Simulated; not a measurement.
# Mg3Sn3Ni6Co2Sb2S2, PBE: a self-consistent calculation at fixed positions

Program: an electronic-structure code (development build), plane waves with its own PAW datasets. The cell is a stack of two films. It was generated, and needn't be a real material.

## Input

Lengths are in Å, energies in eV and positions fractional. Keys for the starting density, mixing and convergence are left out.

```yaml
crystal:
  lattice:
    - [4.605873, -0.046195, 0.04973]
    - [-0.060101, 6.034209, 0.074122]
    - [0.116665, 0.133656, 10.709158]
  atoms:
    - { symbol: Mg, position: [0.597253, 0.98707, 0.10174] }
    - { symbol: Mg, position: [0.104013, 0.491043, 0.28988] }
    - { symbol: Mg, position: [0.599147, 0.985574, 0.482116] }
    - { symbol: Sn, position: [0.592284, 0.483354, 0.099966] }
    - { symbol: Sn, position: [0.091908, 0.987499, 0.293114] }
    - { symbol: Sn, position: [0.594407, 0.485264, 0.478649] }
    - { symbol: Ni, position: [0.077714, 0.740324, 0.097771] }
    - { symbol: Ni, position: [0.579639, 0.235599, 0.287774] }
    - { symbol: Ni, position: [0.080544, 0.7386, 0.477699] }
    - { symbol: Ni, position: [0.092821, 0.240539, 0.095024] }
    - { symbol: Ni, position: [0.581358, 0.737793, 0.286342] }
    - { symbol: Ni, position: [0.087684, 0.236288, 0.476774] }
    - { symbol: Co, position: [0.664748, 0.344768, 0.869864] }
    - { symbol: Co, position: [0.108764, 0.849149, 0.691896] }
    - { symbol: Sb, position: [0.430407, 0.722737, 0.866214] }
    - { symbol: Sb, position: [0.343168, 0.222472, 0.693957] }
    - { symbol: S, position: [0.840852, 0.976098, 0.872212] }
    - { symbol: S, position: [0.935325, 0.486221, 0.694558] }
kpoints:
  mp_grid: { grid: [4, 3, 2], shift: [0.5, 0.0, 0.0] }
magnetization:
  spin_polarized: false
scf:
  occupations: { method: fermi_dirac }
  lower_state_search: "off"
hamiltonian:
  pseudopotentials: { kind: paw }
  xc: pbe
basis:
  ecutwfc: 420
```

## Result

- Free energy: -83907.7959 eV per cell, -4661.5442 eV per atom (its zero depends on the PAW datasets)
- Energy extrapolated to zero smearing: -83907.5966 eV per cell
- Valence electrons: 256
- k-points at the start of the run: 12
- Spin: not polarised

Electrons near each atom are the smooth valence density's integral over a sphere (radii in Å: Mg 1.40, Sn 1.40, Ni 1.38, Co 1.39, Sb 1.40, S 1.32). The spheres may overlap, only waves up to 11 Å⁻¹ are summed, and the values aren't ionic charges.

| Atom | Electrons |
|---|---|
| Mg 1 | 9.21 |
| Mg 2 | 9.36 |
| Mg 3 | 9.16 |
| Sn 4 | 12.50 |
| Sn 5 | 12.57 |
| Sn 6 | 12.43 |
| Ni 7 | 17.53 |
| Ni 8 | 17.81 |
| Ni 9 | 17.70 |
| Ni 10 | 17.47 |
| Ni 11 | 17.79 |
| Ni 12 | 17.68 |
| Co 13 | 16.71 |
| Co 14 | 16.77 |
| Sb 15 | 13.20 |
| Sb 16 | 13.26 |
| S 17 | 5.39 |
| S 18 | 5.38 |

Long-wave Fourier components of the smooth valence density, as its integral over the cell times exp(-iG·r), in electrons:

| h k l | d, Å | Re | Im |
|---|---|---|---|
| 0 0 1 | 10.705 | -12.2 | -36.9 |
| 0 1 0 | 6.032 | -2.20 | -0.28 |
| 0 0 2 | 5.352 | -5.16 | 0.20 |
| 0 1 1 | 5.312 | -7.22 | 0.19 |
| 0 1 -1 | 5.199 | -7.39 | -1.35 |
| 1 0 0 | 4.604 | 4.11 | -12.3 |
| 1 0 1 | 4.264 | -4.58 | 13.7 |
| 1 0 -1 | 4.196 | -21.4 | 12.8 |
| 0 1 2 | 4.054 | -7.10 | -9.75 |
| 0 1 -2 | 3.954 | -9.68 | 6.12 |
| 1 -1 0 | 3.696 | 3.55 | -26.1 |
| 1 1 0 | 3.624 | 25.2 | -0.25 |
| 0 0 3 | 3.568 | -21.8 | -24.6 |
| 1 0 2 | 3.529 | -3.32 | -30.8 |

This state isn't known to be the ground state.
